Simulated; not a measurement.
# CsCl, a composed functional: a self-consistent calculation at fixed positions

Program: an electronic-structure code (development build), plane waves with its own PAW datasets. The cell is a known structure type with other elements put in, then strained and with its atoms displaced. It was generated, and needn't be a real material.

## Input

Lengths are in Å, energies in eV and positions fractional. Keys for the starting density, mixing and convergence are left out.

```yaml
crystal:
  lattice:
    - [0.141122, 3.296967, 3.420246]
    - [3.590848, 0.026193, 3.535176]
    - [3.562827, 3.383875, 0.054215]
  atoms:
    - { symbol: Cs, position: [0.099743, 0.002646, 0.911736] }
    - { symbol: Cl, position: [0.438825, 0.520463, 0.499559] }
kpoints:
  mp_grid: { grid: [5, 5, 5], shift: [0.0, 0.5, 0.0] }
magnetization:
  spin_polarized: false
scf:
  occupations: { method: fermi_dirac }
  lower_state_search: "off"
hamiltonian:
  pseudopotentials: { kind: paw }
  xc: { exchange: slater, correlation: pbe }
basis:
  ecutwfc: 420
```

## Result

- Free energy: -6471.0742 eV per cell, -3235.5371 eV per atom (its zero depends on the PAW datasets)
- Energy extrapolated to zero smearing: -6471.0742 eV per cell
- Valence electrons: 16
- k-points at the start of the run: 63
- Spin: not polarised

Electrons near each atom are the smooth valence density's integral over a sphere (radii in Å: Cs 1.40, Cl 1.28). The spheres may overlap, only waves up to 11 Å⁻¹ are summed, and the values aren't ionic charges.

| Atom | Electrons |
|---|---|
| Cs 1 | 6.69 |
| Cl 2 | 6.17 |

Long-wave Fourier components of the smooth valence density, as its integral over the cell times exp(-iG·r), in electrons:

| h k l | d, Å | Re | Im |
|---|---|---|---|
| 1 1 1 | 4.036 | -0.03 | -1.67 |
| 0 1 0 | 3.996 | -0.15 | 0.55 |
| 0 0 1 | 3.960 | -0.89 | 2.43 |
| 1 0 0 | 3.825 | -0.72 | -4.37 |
| 0 1 1 | 3.502 | 7.66 | 1.47 |
| 1 1 0 | 3.447 | 7.17 | -1.22 |
| 1 0 1 | 3.325 | 7.37 | 1.28 |
| 1 2 1 | 2.519 | 4.41 | 0.14 |
| 1 1 2 | 2.453 | 3.87 | 1.41 |
| 0 1 -1 | 2.417 | 3.68 | -1.19 |
| 1 0 -1 | 2.398 | 2.73 | -0.62 |
| 1 -1 0 | 2.372 | 3.19 | 0.22 |
| 2 1 1 | 2.371 | 2.93 | 0.34 |
| 1 2 2 | 2.144 | -0.78 | 0.22 |

This state isn't known to be the ground state.
